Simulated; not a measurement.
# Cd2Mg6, a composed functional: a self-consistent calculation at fixed positions

Program: an electronic-structure code (development build), plane waves with its own PAW datasets. The cell is strained, with displaced atoms. It was generated, and needn't be a real material.

## Input

Lengths are in Å, energies in eV and positions fractional. Keys for the starting density, mixing and convergence are left out.

```yaml
crystal:
  lattice:
    - [6.268718, 0.054288, -0.060412]
    - [-3.087344, 5.31191, 0.152607]
    - [-0.048555, 0.113598, 5.10758]
  atoms:
    - { symbol: Cd, position: [0.347739, 0.685604, 0.270537] }
    - { symbol: Cd, position: [0.662378, 0.329847, 0.751019] }
    - { symbol: Mg, position: [0.841402, 0.674382, 0.249591] }
    - { symbol: Mg, position: [0.190914, 0.829814, 0.758694] }
    - { symbol: Mg, position: [0.342551, 0.156128, 0.253587] }
    - { symbol: Mg, position: [0.182635, 0.330704, 0.747007] }
    - { symbol: Mg, position: [0.824721, 0.168065, 0.248865] }
    - { symbol: Mg, position: [0.669569, 0.849321, 0.765587] }
kpoints:
  mp_grid: { grid: [4, 4, 4], shift: [0.5, 0.0, 0.5] }
magnetization:
  spin_polarized: false
scf:
  occupations: { method: fermi_dirac }
  lower_state_search: "off"
hamiltonian:
  pseudopotentials: { kind: paw }
  xc:
    exchange: { pbe: { weight: 1.0, kappa: 1.082, mu: 0.2506 } }
    correlation: pbesol
basis:
  ecutwfc: 420
```

## Result

- Free energy: -28176.3553 eV per cell, -3522.0444 eV per atom (its zero depends on the PAW datasets)
- Energy extrapolated to zero smearing: -28176.2951 eV per cell
- Valence electrons: 100
- k-points at the start of the run: 32
- Spin: not polarised

Electrons near each atom are the smooth valence density's integral over a sphere (radii in Å: Cd 1.40, Mg 1.40). The spheres may overlap, only waves up to 11 Å⁻¹ are summed, and the values aren't ionic charges.

| Atom | Electrons |
|---|---|
| Cd 1 | 18.84 |
| Cd 2 | 18.84 |
| Mg 3 | 8.90 |
| Mg 4 | 8.92 |
| Mg 5 | 8.93 |
| Mg 6 | 8.90 |
| Mg 7 | 8.92 |
| Mg 8 | 8.92 |

Long-wave Fourier components of the smooth valence density, as its integral over the cell times exp(-iG·r), in electrons:

| h k l | d, Å | Re | Im |
|---|---|---|---|
| 1 0 0 | 5.447 | -12.8 | -0.03 |
| 1 -1 0 | 5.362 | -11.5 | -0.43 |
| 0 1 0 | 5.334 | -5.04 | 0.76 |
| 0 0 1 | 5.103 | -1.07 | 0.09 |
| 0 1 1 | 3.774 | 16.3 | -2.18 |
| 1 -1 -1 | 3.772 | -10.7 | -2.08 |
| 1 0 1 | 3.735 | -10.0 | 1.85 |
| 1 0 -1 | 3.713 | 11.9 | 2.79 |
| 1 -1 1 | 3.625 | 12.2 | -0.57 |
| 0 1 -1 | 3.607 | -13.2 | 0.84 |
| 2 -1 0 | 3.134 | 13.7 | -0.03 |
| 1 1 0 | 3.117 | 13.0 | -0.70 |
| 1 -2 0 | 3.069 | 12.9 | 3.23 |
| 2 0 0 | 2.724 | -32.4 | 3.10 |

This state isn't known to be the ground state.
